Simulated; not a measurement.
# Mg2C2O6, PBE: a self-consistent calculation at fixed positions

Program: an electronic-structure code (development build), plane waves with its own PAW datasets. The cell is strained, with displaced atoms. It was generated, and needn't be a real material.

## Input

Lengths are in Å, energies in eV and positions fractional. Keys for the starting density, mixing and convergence are left out.

```yaml
crystal:
  lattice:
    - [2.180021, 3.93485, -0.043369]
    - [-2.355742, 4.036302, -0.014433]
    - [0.027314, -2.693102, 4.913818]
  atoms:
    - { symbol: Mg, position: [0.006363, 0.997773, 0.011236] }
    - { symbol: Mg, position: [0.506764, 0.480129, 0.47693] }
    - { symbol: C, position: [0.243446, 0.244556, 0.741281] }
    - { symbol: C, position: [0.747419, 0.758321, 0.253181] }
    - { symbol: O, position: [0.517569, 0.976418, 0.740988] }
    - { symbol: O, position: [0.260819, 0.518273, 0.746618] }
    - { symbol: O, position: [0.969264, 0.253865, 0.746615] }
    - { symbol: O, position: [0.466773, 0.046222, 0.247036] }
    - { symbol: O, position: [0.760132, 0.464763, 0.257062] }
    - { symbol: O, position: [0.036452, 0.763986, 0.272478] }
kpoints:
  mp_grid: { grid: [5, 5, 4], shift: [0.5, 0.5, 0.0] }
magnetization:
  spin_polarized: false
scf:
  occupations: { method: fermi_dirac }
  lower_state_search: "off"
hamiltonian:
  pseudopotentials: { kind: paw }
  xc: pbe
basis:
  ecutwfc: 420
```

## Result

- Free energy: -7758.6320 eV per cell, -775.8632 eV per atom (its zero depends on the PAW datasets)
- Energy extrapolated to zero smearing: -7758.6320 eV per cell
- Valence electrons: 64
- k-points at the start of the run: 51
- Spin: not polarised

Electrons near each atom are the smooth valence density's integral over a sphere (radii in Å: Mg 1.40, C 1.06, O 0.95). The spheres may overlap, only waves up to 11 Å⁻¹ are summed, and the values aren't ionic charges.

| Atom | Electrons |
|---|---|
| Mg 1 | 9.58 |
| Mg 2 | 9.95 |
| C 3 | 6.41 |
| C 4 | 5.75 |
| O 5 | 6.11 |
| O 6 | 5.99 |
| O 7 | 6.12 |
| O 8 | 6.04 |
| O 9 | 5.95 |
| O 10 | 6.06 |

Long-wave Fourier components of the smooth valence density, as its integral over the cell times exp(-iG·r), in electrons:

| h k l | d, Å | Re | Im |
|---|---|---|---|
| 0 0 1 | 4.894 | -1.62 | -1.64 |
| 0 1 0 | 3.878 | 0.43 | -2.15 |
| 1 1 -1 | 3.858 | -0.55 | 1.00 |
| 1 0 0 | 3.721 | -0.07 | -0.67 |
| 0 1 -1 | 3.518 | 4.59 | 0.48 |
| 1 1 0 | 3.478 | 4.74 | 0.36 |
| 1 0 -1 | 3.447 | 3.63 | -0.62 |
| 1 1 -2 | 2.719 | 22.6 | -1.54 |
| 0 1 1 | 2.715 | 22.0 | 0.51 |
| 1 0 1 | 2.637 | 21.3 | -0.45 |
| 0 0 2 | 2.447 | -13.5 | 1.34 |
| 0 1 -2 | 2.366 | 1.01 | 3.77 |
| 1 0 -2 | 2.360 | 0.88 | 1.79 |
| 1 1 1 | 2.346 | 0.62 | -2.84 |

This state isn't known to be the ground state.
